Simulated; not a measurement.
# ClBi2O4Yb, a composed functional: a self-consistent calculation at fixed positions

Program: an electronic-structure code (development build), plane waves with its own PAW datasets. The cell is strained, with displaced atoms. It was generated, and needn't be a real material.

## Input

Lengths are in Å, energies in eV and positions fractional. Keys for the starting density, mixing and convergence are left out.

```yaml
crystal:
  lattice:
    - [3.830733, 0.047683, 0.111524]
    - [0.047683, 3.77077, 0.019667]
    - [0.258069, 0.045509, 8.693371]
  atoms:
    - { symbol: Cl, position: [0.01532, 0.042527, 0.53065] }
    - { symbol: Bi, position: [0.51759, 0.536584, 0.732715] }
    - { symbol: Bi, position: [0.512079, 0.503125, 0.266356] }
    - { symbol: O, position: [0.463343, 0.968833, 0.860915] }
    - { symbol: O, position: [0.009201, 0.520226, 0.840617] }
    - { symbol: O, position: [0.493784, 0.97792, 0.138251] }
    - { symbol: O, position: [0.002684, 0.495169, 0.145235] }
    - { symbol: Yb, position: [0.966669, 0.052203, 0.986863] }
kpoints:
  mp_grid: { grid: [5, 5, 2], shift: [0.0, 0.5, 0.0] }
magnetization:
  spin_polarized: false
scf:
  occupations: { method: gaussian, width: 0.0605 }
  lower_state_search: "off"
hamiltonian:
  pseudopotentials: { kind: paw }
  xc:
    exchange: { pbe: { weight: 1.0, kappa: 0.94, mu: 0.2546 } }
    correlation: lyp
basis:
  ecutwfc: 420
```

## Result

- Free energy: -42105.4132 eV per cell, -5263.1766 eV per atom (its zero depends on the PAW datasets)
- Energy extrapolated to zero smearing: -42105.3995 eV per cell
- Valence electrons: 85
- k-points at the start of the run: 26
- Spin: not polarised

Electrons near each atom are the smooth valence density's integral over a sphere (radii in Å: Cl 1.28, Bi 1.40, O 0.95, Yb 1.40). The spheres may overlap, only waves up to 11 Å⁻¹ are summed, and the values aren't ionic charges.

| Atom | Electrons |
|---|---|
| Cl 1 | 6.24 |
| Bi 2 | 13.00 |
| Bi 3 | 12.86 |
| O 4 | 5.85 |
| O 5 | 5.83 |
| O 6 | 5.77 |
| O 7 | 5.78 |
| Yb 8 | 22.33 |

Long-wave Fourier components of the smooth valence density, as its integral over the cell times exp(-iG·r), in electrons:

| h k l | d, Å | Re | Im |
|---|---|---|---|
| 0 0 1 | 8.682 | 27.5 | 3.43 |
| 0 0 2 | 4.341 | -2.02 | 0.78 |
| 1 0 0 | 3.825 | 3.69 | 3.43 |
| 0 1 0 | 3.770 | 2.91 | -2.63 |
| 1 0 1 | 3.578 | 15.0 | 5.54 |
| 0 1 1 | 3.470 | 13.3 | -1.34 |
| 0 1 -1 | 3.446 | 17.3 | -5.60 |
| 1 0 -1 | 3.427 | 14.2 | 0.26 |
| 1 0 2 | 2.957 | 32.9 | 3.20 |
| 0 0 3 | 2.894 | 1.37 | 4.64 |
| 0 1 2 | 2.860 | 33.7 | -6.48 |
| 0 1 -2 | 2.833 | 33.5 | -9.55 |
| 1 0 -2 | 2.790 | 30.4 | 0.70 |
| 1 1 0 | 2.719 | 15.2 | -7.69 |

This state isn't known to be the ground state.
